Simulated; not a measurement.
# Tm4In4, r2SCAN: a self-consistent calculation at fixed positions

Program: an electronic-structure code (development build), plane waves with its own PAW datasets. The cell is strained, with displaced atoms. It was generated, and needn't be a real material.

## Input

Lengths are in Å, energies in eV and positions fractional. Keys for the starting density, mixing and convergence are left out.

```yaml
crystal:
  lattice:
    - [7.514762, 0.0933, -0.060583]
    - [0.0933, 7.412996, -0.069254]
    - [-0.030292, -0.034627, 3.636608]
  atoms:
    - { symbol: Tm, position: [0.23913, 0.241052, 0.498178] }
    - { symbol: Tm, position: [0.236009, 0.758799, 0.522779] }
    - { symbol: Tm, position: [0.749151, 0.243179, 0.512851] }
    - { symbol: Tm, position: [0.752643, 0.744274, 0.487377] }
    - { symbol: In, position: [0.001038, 0.006959, 0.009613] }
    - { symbol: In, position: [0.995494, 0.515752, 0.999424] }
    - { symbol: In, position: [0.510521, 0.994338, 0.973259] }
    - { symbol: In, position: [0.503398, 0.502645, 0.979169] }
kpoints:
  mp_grid: { grid: [3, 3, 5], shift: [0.0, 0.5, 0.5] }
magnetization:
  spin_polarized: false
scf:
  occupations: { method: fermi_dirac }
  lower_state_search: standard
hamiltonian:
  pseudopotentials: { kind: paw }
  xc: r2scan
basis:
  ecutwfc: 500
```

## Result

- Free energy: -74139.9553 eV per cell, -9267.4944 eV per atom (its zero depends on the PAW datasets)
- Energy extrapolated to zero smearing: -74139.3367 eV per cell
- Valence electrons: 144
- k-points at the start of the run: 23
- Spin: not polarised

Electrons near each atom are the smooth valence density's integral over a sphere (radii in Å: Tm 1.40, In 1.40). The spheres may overlap, only waves up to 11 Å⁻¹ are summed, and the values aren't ionic charges.

| Atom | Electrons |
|---|---|
| Tm 1 | 20.88 |
| Tm 2 | 20.90 |
| Tm 3 | 20.90 |
| Tm 4 | 20.91 |
| In 5 | 11.65 |
| In 6 | 11.61 |
| In 7 | 11.58 |
| In 8 | 11.55 |

Long-wave Fourier components of the smooth valence density, as its integral over the cell times exp(-iG·r), in electrons:

| h k l | d, Å | Re | Im |
|---|---|---|---|
| 1 0 0 | 7.512 | 3.59 | 1.42 |
| 0 1 0 | 7.410 | 2.56 | 1.27 |
| 1 1 0 | 5.342 | 0.14 | -1.12 |
| 1 -1 0 | 5.211 | 0.32 | -2.81 |
| 2 0 0 | 3.756 | -34.0 | -6.31 |
| 0 2 0 | 3.705 | -34.2 | -5.03 |
| 0 0 1 | 3.636 | -34.1 | 4.46 |
| 2 1 0 | 3.384 | -2.09 | -0.67 |
| 1 2 0 | 3.356 | -0.32 | -1.99 |
| 2 -1 0 | 3.317 | -1.88 | -2.61 |
| 1 0 -1 | 3.293 | -4.60 | 3.47 |
| 1 -2 0 | 3.291 | -5.50 | 3.31 |
| 0 1 -1 | 3.288 | -1.99 | 1.03 |
| 1 0 1 | 3.252 | -0.54 | -2.02 |

This state isn't known to be the ground state.
